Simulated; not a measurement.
# Ag2Zr2F8, r2SCAN: a self-consistent calculation at fixed positions

Program: an electronic-structure code (development build), plane waves with its own PAW datasets. The cell is a known structure type with other elements put in, at an estimated volume. It was generated, and needn't be a real material.

## Input

Lengths are in Å, energies in eV and positions fractional. Keys for the starting density, mixing and convergence are left out.

```yaml
crystal:
  lattice:
    - [0.0, 5.428286, 0.0]
    - [5.428286, 0.0, 0.0]
    - [2.714143, 2.714143, -5.362834]
  atoms:
    - { symbol: Ag, position: [0.5, 0.0, 0.0] }
    - { symbol: Ag, position: [0.0, 0.5, 0.0] }
    - { symbol: Zr, position: [0.25, 0.25, 0.5] }
    - { symbol: Zr, position: [0.75, 0.75, 0.5] }
    - { symbol: F, position: [0.7768, 0.2768, 0.7716] }
    - { symbol: F, position: [0.2768, 0.4516, 0.7716] }
    - { symbol: F, position: [0.4516, 0.9516, 0.7716] }
    - { symbol: F, position: [0.9516, 0.7768, 0.7716] }
    - { symbol: F, position: [0.7232, 0.5484, 0.2284] }
    - { symbol: F, position: [0.2232, 0.7232, 0.2284] }
    - { symbol: F, position: [0.0484, 0.2232, 0.2284] }
    - { symbol: F, position: [0.5484, 0.0484, 0.2284] }
kpoints:
  mp_grid: { grid: [4, 4, 4], shift: [0.0, 0.0, 0.0] }
magnetization:
  spin_polarized: false
scf:
  occupations: { method: fermi_dirac, width: 0.0931 }
  lower_state_search: "off"
hamiltonian:
  pseudopotentials: { kind: paw }
  xc: r2scan
basis:
  ecutwfc: 500
```

## Result

- Free energy: -30065.8493 eV per cell, -2505.4874 eV per atom (its zero depends on the PAW datasets)
- Energy extrapolated to zero smearing: -30065.7314 eV per cell
- Valence electrons: 118
- k-points at the start of the run: 13
- Spin: not polarised

Electrons near each atom are the smooth valence density's integral over a sphere (radii in Å: Ag 1.40, Zr 1.40, F 0.96). The spheres may overlap, only waves up to 11 Å⁻¹ are summed, and the values aren't ionic charges.

| Atom | Electrons |
|---|---|
| Ag 1 | 20.45 |
| Ag 2 | 20.45 |
| Zr 3 | 9.72 |
| Zr 4 | 9.72 |
| F 5 | 6.89 |
| F 6 | 6.89 |
| F 7 | 6.89 |
| F 8 | 6.89 |
| F 9 | 6.89 |
| F 10 | 6.89 |
| F 11 | 6.89 |
| F 12 | 6.89 |

Long-wave Fourier components of the smooth valence density, as its integral over the cell times exp(-iG·r), in electrons:

| h k l | d, Å | Re | Im |
|---|---|---|---|
| 0 0 1 | 5.363 | 21.6 | 0.00 |
| 1 1 1 | 3.838 | -27.4 | 0.00 |
| 1 -1 0 | 3.838 | -27.4 | 0.00 |
| 1 1 0 | 3.121 | -39.8 | 0.00 |
| 1 1 2 | 3.121 | -39.8 | 0.00 |
| 1 -1 1 | 3.121 | -39.8 | 0.00 |
| 1 -1 -1 | 3.121 | -39.8 | 0.00 |
| 0 2 1 | 2.714 | 14.9 | 0.00 |
| 2 0 1 | 2.714 | 14.9 | 0.00 |
| 0 0 2 | 2.681 | -6.03 | 0.00 |
| 0 2 0 | 2.422 | 9.73 | 0.00 |
| 0 2 2 | 2.422 | 9.73 | 0.00 |
| 2 0 0 | 2.422 | 9.73 | 0.00 |
| 2 0 2 | 2.422 | 9.73 | 0.00 |

This state isn't known to be the ground state.
